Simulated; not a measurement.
# LaO6Ba2Ru, a composed functional: a self-consistent calculation at fixed positions

Program: an electronic-structure code (development build), plane waves with its own PAW datasets. The cell is a slab in vacuum. It was generated, and needn't be a real material.

## Input

Lengths are in Å, energies in eV and positions fractional. Keys for the starting density, mixing and convergence are left out.

```yaml
crystal:
  lattice:
    - [6.029302, 0.0, 0.0]
    - [-0.254827, -5.930377, 0.0]
    - [0.0, 0.0, 17.147031]
  atoms:
    - { symbol: La, position: [0.62816, 0.372457, 0.061039] }
    - { symbol: O, position: [0.877466, 0.07621, 0.058766] }
    - { symbol: O, position: [0.37165, 0.670817, 0.059524] }
    - { symbol: O, position: [0.647357, 0.399254, 0.194072] }
    - { symbol: O, position: [0.113998, 0.834115, 0.17318] }
    - { symbol: Ba, position: [0.121816, 0.361922, 0.184412] }
    - { symbol: Ba, position: [0.631379, 0.872814, 0.180388] }
    - { symbol: Ru, position: [0.128452, 0.864329, 0.062145] }
    - { symbol: O, position: [0.327756, 0.112973, 0.07047] }
    - { symbol: O, position: [0.917667, 0.630016, 0.051838] }
kpoints:
  mp_grid: { grid: [3, 3, 1], shift: [0.5, 0.5, 0.0] }
magnetization:
  spin_polarized: true
scf:
  occupations: { method: fermi_dirac }
hamiltonian:
  pseudopotentials: { kind: paw }
  xc: { exchange: { rpw86: 0.56, b88: 0.44 }, correlation: lyp }
basis:
  ecutwfc: 420
```

## Result

- Free energy: -27605.3724 eV per cell, -2760.5372 eV per atom (its zero depends on the PAW datasets)
- Energy extrapolated to zero smearing: -27605.3398 eV per cell
- Valence electrons: 83
- k-points at the start of the run: 5
- Spin: collinear
- Total spin moment of the cell: about 2.8 μB

Electrons near each atom are the smooth valence density's integral over a sphere (radii in Å: La 1.40, O 0.95, Ba 1.40, Ru 1.40). The spheres may overlap, only waves up to 11 Å⁻¹ are summed, and the values aren't ionic charges. The spin moments are the program's own, from other spheres that don't overlap.

| Atom | Electrons | Spin moment, μB |
|---|---|---|
| La 1 | 8.37 | 0.02 |
| O 2 | 5.63 | 0.11 |
| O 3 | 5.66 | 0.15 |
| O 4 | 5.57 | 0.03 |
| O 5 | 5.61 | 0.06 |
| Ba 6 | 7.31 | 0.01 |
| Ba 7 | 7.33 | 0.01 |
| Ru 8 | 15.91 | 1.25 |
| O 9 | 5.72 | 0.16 |
| O 10 | 5.71 | 0.18 |

Long-wave Fourier components of the smooth valence density, as the integral over the cell of the density times exp(-iG·r), in electrons:

| h k l | d, Å | Re | Im |
|---|---|---|---|
| 0 0 1 | 17.147 | 59.4 | -47.0 |
| 0 0 2 | 8.573 | 15.4 | -54.6 |
| 1 0 0 | 6.024 | 7.34 | -5.03 |
| 0 1 0 | 5.930 | 4.58 | 8.40 |
| 0 0 3 | 5.716 | -6.20 | -32.5 |
| 1 0 1 | 5.683 | 5.24 | -8.30 |
| 1 0 -1 | 5.683 | 8.29 | -2.84 |
| 0 1 1 | 5.605 | 8.55 | 6.86 |
| 0 1 -1 | 5.605 | 2.40 | 9.03 |
| 1 0 2 | 4.929 | 0.04 | -10.2 |
| 1 0 -2 | 4.929 | 9.76 | -0.21 |
| 0 1 2 | 4.877 | 11.7 | 1.21 |
| 0 1 -2 | 4.877 | -0.47 | 10.5 |
| 1 -1 0 | 4.320 | -1.59 | -18.0 |

This state isn't known to be the ground state.
